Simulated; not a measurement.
# As4Br4Pd2, PBE +U: a self-consistent calculation at fixed positions

Program: an electronic-structure code (development build), plane waves with its own PAW datasets. The cell is a known structure type with other elements put in, then strained and with its atoms displaced. It was generated, and needn't be a real material.

## Input

Lengths are in Å, energies in eV and positions fractional. Keys for the starting density, mixing and convergence are left out.

```yaml
crystal:
  lattice:
    - [6.146617, -0.119317, 0.11416]
    - [3.203778, -6.90307, 0.043033]
    - [-0.105987, -0.011927, -5.806368]
  atoms:
    - { symbol: As, position: [0.28518, 0.760738, 0.754545] }
    - { symbol: As, position: [0.716051, 0.226022, 0.256991] }
    - { symbol: As, position: [0.060376, 0.215967, 0.25581] }
    - { symbol: As, position: [0.941331, 0.775033, 0.748435] }
    - { symbol: Br, position: [0.437097, 0.150198, 0.754368] }
    - { symbol: Br, position: [0.565384, 0.848533, 0.259882] }
    - { symbol: Pd, position: [0.002345, 0.001659, 0.000496], spin: 1.0 }
    - { symbol: Pd, position: [0.994369, 0.005449, 0.503432], spin: 1.0 }
    - { symbol: Br, position: [0.726383, 0.56511, 0.751537] }
    - { symbol: Br, position: [0.294239, 0.422116, 0.251496] }
kpoints:
  mp_grid: { grid: [3, 3, 3], shift: [0.0, 0.5, 0.5] }
magnetization:
  spin_polarized: true
scf:
  occupations: { method: fermi_dirac, width: 0.0366 }
hamiltonian:
  pseudopotentials: { kind: paw }
  xc: pbe
  hubbard:
    sites: [{ species: Pd, l: d, u_eff: 2.67 }]
    projectors: all-electron-ortho-atomic
total_charge: 1
basis:
  ecutwfc: 420
```

## Result

- Free energy: -44503.7924 eV per cell, -4450.3792 eV per atom (its zero depends on the PAW datasets)
- Energy extrapolated to zero smearing: -44503.7769 eV per cell
- Valence electrons: 123
- k-points at the start of the run: 14
- Spin: collinear, with every site's spin moment under 0.01 μB

Electrons near each atom are the smooth valence density's integral over a sphere (radii in Å: As 1.40, Br 1.40, Pd 1.40). The spheres may overlap, only waves up to 11 Å⁻¹ are summed, and the values aren't ionic charges.

| Atom | Electrons |
|---|---|
| As 1 | 14.41 |
| As 2 | 14.55 |
| As 3 | 14.44 |
| As 4 | 14.38 |
| Br 5 | 5.90 |
| Br 6 | 5.90 |
| Pd 7 | 17.59 |
| Pd 8 | 17.66 |
| Br 9 | 6.00 |
| Br 10 | 6.03 |

Long-wave Fourier components of the smooth valence density, as its integral over the cell times exp(-iG·r), in electrons:

| h k l | d, Å | Re | Im |
|---|---|---|---|
| 0 1 0 | 6.840 | 37.3 | -0.87 |
| 0 0 1 | 5.803 | -0.99 | 0.28 |
| 1 1 0 | 5.684 | 39.5 | 0.53 |
| 1 0 0 | 5.523 | 37.6 | 0.43 |
| 0 1 1 | 4.436 | -44.2 | -0.30 |
| 0 1 -1 | 4.414 | 43.6 | 2.75 |
| 1 1 -1 | 4.128 | 12.0 | -0.02 |
| 1 0 -1 | 4.073 | -9.92 | -2.21 |
| 1 1 1 | 3.997 | -11.8 | -0.40 |
| 1 0 1 | 3.932 | 9.26 | -0.77 |
| 1 2 0 | 3.730 | 18.0 | -1.25 |
| 1 -1 0 | 3.595 | 18.8 | 1.03 |
| 0 2 0 | 3.420 | -13.5 | -3.70 |
| 1 2 -1 | 3.164 | 29.9 | 2.31 |

This state isn't known to be the ground state.
